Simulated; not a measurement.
# K2PtBr5, PBE: a self-consistent calculation at fixed positions

Program: an electronic-structure code (development build), plane waves with its own PAW datasets. The cell is a crystal's, with a point defect. It was generated, and needn't be a real material.

## Input

Lengths are in Å, energies in eV and positions fractional. Keys for the starting density, mixing and convergence are left out.

```yaml
crystal:
  lattice:
    - [0.004703, 5.000483, 5.059774]
    - [4.948235, 0.099642, 4.964835]
    - [5.066307, 5.023616, -0.018429]
  atoms:
    - { symbol: K, position: [0.251111, 0.24867, 0.248025] }
    - { symbol: K, position: [0.759665, 0.744429, 0.755447] }
    - { symbol: Pt, position: [0.996313, 0.96933, 0.052715] }
    - { symbol: Br, position: [0.732592, 0.23851, 0.272084] }
    - { symbol: Br, position: [0.215842, 0.770186, 0.757726] }
    - { symbol: Br, position: [0.776458, 0.236346, 0.741993] }
    - { symbol: Br, position: [0.186823, 0.276808, 0.784394] }
    - { symbol: Br, position: [0.735015, 0.766295, 0.260277] }
kpoints:
  mp_grid: { grid: [3, 3, 3], shift: [0.0, 0.5, 0.5] }
magnetization:
  spin_polarized: false
scf:
  occupations: { method: fermi_dirac }
  lower_state_search: "off"
hamiltonian:
  pseudopotentials: { kind: paw }
  xc: pbe
basis:
  ecutwfc: 420
```

## Result

- Free energy: -29521.3160 eV per cell, -3690.1645 eV per atom (its zero depends on the PAW datasets)
- Energy extrapolated to zero smearing: -29521.2579 eV per cell
- Valence electrons: 71
- k-points at the start of the run: 14
- Spin: not polarised

Electrons near each atom are the smooth valence density's integral over a sphere (radii in Å: K 1.40, Pt 1.40, Br 1.40). The spheres may overlap, only waves up to 11 Å⁻¹ are summed, and the values aren't ionic charges.

| Atom | Electrons |
|---|---|
| K 1 | 7.80 |
| K 2 | 7.81 |
| Pt 3 | 17.00 |
| Br 4 | 6.12 |
| Br 5 | 6.10 |
| Br 6 | 6.03 |
| Br 7 | 6.11 |
| Br 8 | 6.19 |

Long-wave Fourier components of the smooth valence density, as its integral over the cell times exp(-iG·r), in electrons:

| h k l | d, Å | Re | Im |
|---|---|---|---|
| 0 0 1 | 5.829 | 15.1 | 0.59 |
| 1 1 1 | 5.802 | 15.5 | 3.84 |
| 1 0 0 | 5.793 | 19.0 | 6.38 |
| 0 1 0 | 5.649 | 16.1 | -2.63 |
| 1 1 0 | 5.020 | 5.54 | 3.19 |
| 0 1 1 | 5.003 | 5.32 | -3.03 |
| 1 0 1 | 4.961 | 15.3 | -1.56 |
| 1 0 -1 | 3.585 | 12.7 | -1.43 |
| 1 1 2 | 3.567 | 18.7 | -6.73 |
| 2 1 1 | 3.557 | 20.1 | -1.18 |
| 1 2 1 | 3.504 | 12.6 | 2.26 |
| 0 1 -1 | 3.501 | 18.0 | 6.85 |
| 1 -1 0 | 3.479 | 19.2 | -0.54 |
| 0 1 2 | 3.051 | 9.89 | -2.62 |

This state isn't known to be the ground state.
